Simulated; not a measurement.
# Pt4Si4Ho2, a composed functional: a self-consistent calculation at fixed positions

Program: an electronic-structure code (development build), plane waves with its own PAW datasets. The cell is a known structure type with other elements put in, at an estimated volume. It was generated, and needn't be a real material.

## Input

Lengths are in Å, energies in eV and positions fractional. Keys for the starting density, mixing and convergence are left out.

```yaml
crystal:
  lattice:
    - [4.082622, 0.0, 0.0]
    - [0.0, 4.082622, 0.0]
    - [0.0, 0.0, 9.57752]
  atoms:
    - { symbol: Pt, position: [0.0, 0.0, 0.0] }
    - { symbol: Pt, position: [0.5, 0.5, 0.0] }
    - { symbol: Si, position: [0.0, 0.0, 0.5] }
    - { symbol: Si, position: [0.5, 0.5, 0.5] }
    - { symbol: Pt, position: [0.0, 0.5, 0.376] }
    - { symbol: Pt, position: [0.5, 0.0, 0.624] }
    - { symbol: Si, position: [0.0, 0.5, 0.131] }
    - { symbol: Si, position: [0.5, 0.0, 0.869] }
    - { symbol: Ho, position: [0.0, 0.5, 0.744] }
    - { symbol: Ho, position: [0.5, 0.0, 0.256] }
kpoints:
  mp_grid: { grid: [5, 5, 2], shift: [0.5, 0.5, 0.5] }
magnetization:
  spin_polarized: false
scf:
  occupations: { method: fermi_dirac }
  lower_state_search: "off"
hamiltonian:
  pseudopotentials: { kind: paw }
  xc: { exchange: { rpw86: 0.44, slater: 0.56 }, correlation: pbe }
basis:
  ecutwfc: 420
```

## Result

- Free energy: -74244.8170 eV per cell, -7424.4817 eV per atom (its zero depends on the PAW datasets)
- Energy extrapolated to zero smearing: -74244.1161 eV per cell
- Valence electrons: 130
- k-points at the start of the run: 6
- Spin: not polarised

Electrons near each atom are the smooth valence density's integral over a sphere (radii in Å: Pt 1.40, Si 1.40, Ho 1.40). The spheres may overlap, only waves up to 11 Å⁻¹ are summed, and the values aren't ionic charges.

| Atom | Electrons |
|---|---|
| Pt 1 | 17.35 |
| Pt 2 | 17.35 |
| Si 3 | 4.10 |
| Si 4 | 4.10 |
| Pt 5 | 17.56 |
| Pt 6 | 17.56 |
| Si 7 | 4.14 |
| Si 8 | 4.14 |
| Ho 9 | 19.02 |
| Ho 10 | 19.02 |

Long-wave Fourier components of the smooth valence density, as its integral over the cell times exp(-iG·r), in electrons:

| h k l | d, Å | Re | Im |
|---|---|---|---|
| 0 0 1 | 9.578 | 6.06 | 0.00 |
| 0 0 2 | 4.789 | -0.46 | 0.00 |
| 0 1 1 | 3.756 | 0.00 | -10.3 |
| 0 1 -1 | 3.756 | 0.00 | 10.3 |
| 1 0 1 | 3.756 | 0.00 | 10.3 |
| 1 0 -1 | 3.756 | 0.00 | -10.3 |
| 0 0 3 | 3.192 | 37.4 | 0.00 |
| 0 1 2 | 3.107 | 0.00 | -17.9 |
| 0 1 -2 | 3.107 | 0.00 | 17.9 |
| 1 0 2 | 3.107 | 0.00 | 17.9 |
| 1 0 -2 | 3.107 | 0.00 | -17.9 |
| 1 1 0 | 2.887 | -26.2 | 0.00 |
| 1 -1 0 | 2.887 | -26.2 | 0.00 |
| 1 1 1 | 2.764 | 32.3 | 0.00 |

This state isn't known to be the ground state.
